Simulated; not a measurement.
# S2In, a composed functional: a self-consistent calculation at fixed positions

Program: an electronic-structure code (development build), plane waves with its own PAW datasets. The system is an isolated atom, molecule or cluster in a periodic box.

## Input

Lengths are in Å, energies in eV and positions fractional. Keys for the starting density, mixing and convergence are left out.

```yaml
crystal:
  lattice:
    - [11.517159, 0.0, 0.0]
    - [0.0, 10.030267, 0.0]
    - [0.0, 0.0, 7.618201]
  atoms:
    - { symbol: S, position: [0.322141112, 0.369895468, 0.512988648] }
    - { symbol: In, position: [0.50459907, 0.504662374, 0.507299247] }
    - { symbol: S, position: [0.677858888, 0.630104532, 0.487011352] }
kpoints:
  mp_grid: { grid: [1, 1, 1], shift: [0.0, 0.0, 0.0] }
magnetization:
  spin_polarized: true
scf:
  occupations: { method: fermi_dirac, width: 0.0313 }
hamiltonian:
  pseudopotentials: { kind: paw }
  xc:
    exchange: { pbe: { weight: 1.0, kappa: 0.548, mu: 0.1518 } }
    correlation: lyp
basis:
  ecutwfc: 420
```

## Result

- Free energy: -7307.0113 eV per cell, -2435.6704 eV per atom (its zero depends on the PAW datasets)
- Energy extrapolated to zero smearing: -7306.9898 eV per cell
- Valence electrons: 25
- k-points at the start of the run: 1
- Spin: collinear
- Total spin moment of the cell: about -1.0 μB

Electrons near each atom are the smooth valence density's integral over a sphere (radii in Å: S 1.32, In 1.40). The spheres may overlap, only waves up to 11 Å⁻¹ are summed, and the values aren't ionic charges. The spin moments are the program's own, from other spheres that don't overlap.

| Atom | Electrons | Spin moment, μB |
|---|---|---|
| S 1 | 4.93 | -0.39 |
| In 2 | 11.36 | 0.01 |
| S 3 | 5.01 | -0.26 |

Long-wave Fourier components of the smooth valence density, as its integral over the cell times exp(-iG·r), in electrons:

| h k l | d, Å | Re | Im |
|---|---|---|---|
| 1 0 0 | 11.517 | -17.2 | 0.37 |
| 0 1 0 | 10.030 | -19.7 | 0.36 |
| 0 0 1 | 7.618 | -22.1 | 0.52 |
| 1 1 0 | 7.564 | 7.50 | -0.69 |
| 1 -1 0 | 7.564 | 21.6 | 0.00 |
| 1 0 1 | 6.354 | 16.2 | -0.83 |
| 1 0 -1 | 6.354 | 14.7 | 0.16 |
| 0 1 1 | 6.067 | 18.2 | -0.82 |
| 0 1 -1 | 6.067 | 17.1 | 0.16 |
| 2 0 0 | 5.759 | 4.63 | -0.64 |
| 1 1 1 | 5.368 | -7.84 | 1.09 |
| 1 1 -1 | 5.368 | -6.44 | 0.17 |
| 1 -1 1 | 5.368 | -19.5 | 0.48 |
| 1 -1 -1 | 5.368 | -19.1 | -0.48 |

This state isn't known to be the ground state.
